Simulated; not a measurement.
# Ga2Al2Ca, PBE: a self-consistent calculation at fixed positions

Program: an electronic-structure code (development build), plane waves with its own PAW datasets. The cell is a crystal's, with a point defect. It was generated, and needn't be a real material.

## Input

Lengths are in Å, energies in eV and positions fractional. Keys for the starting density, mixing and convergence are left out.

```yaml
crystal:
  lattice:
    - [-0.029285, 4.165764, 0.020221]
    - [4.313098, -0.029285, 0.003619]
    - [2.137248, 2.042207, -5.472458]
  atoms:
    - { symbol: Ga, position: [0.422313, 0.442795, 0.201999] }
    - { symbol: Ga, position: [0.566438, 0.586091, 0.832001] }
    - { symbol: Al, position: [0.982961, 0.025835, 0.963182] }
    - { symbol: Ca, position: [0.801797, 0.231922, 0.499063] }
    - { symbol: Al, position: [0.256517, 0.740996, 0.541233] }
kpoints:
  mp_grid: { grid: [5, 5, 4], shift: [0.5, 0.5, 0.0] }
magnetization:
  spin_polarized: false
scf:
  occupations: { method: gaussian, width: 0.0156 }
  lower_state_search: "off"
hamiltonian:
  pseudopotentials: { kind: paw }
  xc: pbe
basis:
  ecutwfc: 420
```

## Result

- Free energy: -10456.2805 eV per cell, -2091.2561 eV per atom (its zero depends on the PAW datasets)
- Energy extrapolated to zero smearing: -10456.2802 eV per cell
- Valence electrons: 42
- k-points at the start of the run: 51
- Spin: not polarised

Electrons near each atom are the smooth valence density's integral over a sphere (radii in Å: Ga 1.40, Al 1.40, Ca 1.40). The spheres may overlap, only waves up to 11 Å⁻¹ are summed, and the values aren't ionic charges.

| Atom | Electrons |
|---|---|
| Ga 1 | 12.43 |
| Ga 2 | 12.52 |
| Al 3 | 1.76 |
| Ca 4 | 8.78 |
| Al 5 | 2.07 |

Long-wave Fourier components of the smooth valence density, as its integral over the cell times exp(-iG·r), in electrons:

| h k l | d, Å | Re | Im |
|---|---|---|---|
| 0 0 1 | 5.484 | 0.91 | -0.10 |
| 0 1 0 | 4.016 | -16.8 | -4.21 |
| 0 1 1 | 4.011 | -15.4 | 8.91 |
| 1 0 0 | 3.906 | -15.3 | 4.79 |
| 1 0 1 | 3.882 | -16.4 | -3.90 |
| 1 -1 0 | 3.017 | 13.0 | 4.87 |
| 1 1 1 | 2.976 | 11.8 | -1.46 |
| 0 1 -1 | 2.791 | 0.51 | 4.84 |
| 0 1 2 | 2.786 | 6.02 | -6.47 |
| 1 0 -1 | 2.761 | -0.71 | -4.54 |
| 0 0 2 | 2.742 | -5.78 | 2.52 |
| 1 0 2 | 2.735 | 6.64 | 3.95 |
| 1 -1 -1 | 2.650 | 11.4 | -0.57 |
| 1 -1 1 | 2.637 | 11.5 | -1.93 |

This state isn't known to be the ground state.
